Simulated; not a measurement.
# SiMg2, a composed functional: a self-consistent calculation at fixed positions

Program: an electronic-structure code (development build), plane waves with its own PAW datasets. The cell is a known structure type with other elements put in, then strained and with its atoms displaced. It was generated, and needn't be a real material.

## Input

Lengths are in Å, energies in eV and positions fractional. Keys for the starting density, mixing and convergence are left out.

```yaml
crystal:
  lattice:
    - [5.2e-05, 3.17577, 3.194967]
    - [3.256064, 0.010335, 3.184685]
    - [3.266122, 3.175546, 0.000277]
  atoms:
    - { symbol: Si, position: [0.010374, 0.999207, 0.00673] }
    - { symbol: Mg, position: [0.251781, 0.25217, 0.237756] }
    - { symbol: Mg, position: [0.744635, 0.756699, 0.757134] }
kpoints:
  mp_grid: { grid: [3, 3, 3], shift: [0, 0, 0] }
magnetization:
  spin_polarized: false
scf:
  occupations: { method: fermi_dirac }
hamiltonian:
  pseudopotentials: { kind: paw }
  xc: { exchange: pbe, correlation: pbe, exx: { coeff: 0.119 } }
basis:
  ecutwfc: 420
```

## Result

The hybrid ran on the mesh above. Its free energy and density were then corrected to a 5×5×5 mesh, by adding the change that a PBE run showed between the two meshes.

- Free energy: -4484.6164 eV per cell, -1494.8721 eV per atom (its zero depends on the PAW datasets)
- Valence electrons: 24
- k-points at the start of the run: 14
- Spin: not polarised

Electrons near each atom are the smooth valence density's integral over a sphere (radii in Å: Si 1.40, Mg 1.40). The spheres may overlap, only waves up to 11 Å⁻¹ are summed, and the values aren't ionic charges.

| Atom | Electrons |
|---|---|
| Si 1 | 3.32 |
| Mg 2 | 8.91 |
| Mg 3 | 8.91 |

Long-wave Fourier components of the smooth valence density, as its integral over the cell times exp(-iG·r), in electrons:

| h k l | d, Å | Re | Im |
|---|---|---|---|
| 1 1 1 | 3.707 | 1.03 | -0.20 |
| 1 0 0 | 3.707 | 1.51 | -0.13 |
| 0 0 1 | 3.706 | 2.79 | -0.07 |
| 0 1 0 | 3.691 | 2.06 | 0.01 |
| 0 1 1 | 3.261 | -13.2 | 0.12 |
| 1 1 0 | 3.190 | -13.2 | 0.16 |
| 1 0 1 | 3.171 | -13.2 | -0.55 |
| 1 0 -1 | 2.284 | 12.6 | -0.07 |
| 1 1 2 | 2.277 | 12.5 | 0.16 |
| 1 2 1 | 2.277 | 12.6 | -0.37 |
| 1 -1 0 | 2.270 | 12.5 | 0.47 |
| 2 1 1 | 2.252 | 12.5 | 0.10 |
| 0 1 -1 | 2.245 | 12.4 | -0.53 |
| 0 1 2 | 1.960 | -1.67 | 0.00 |

This state isn't known to be the ground state.
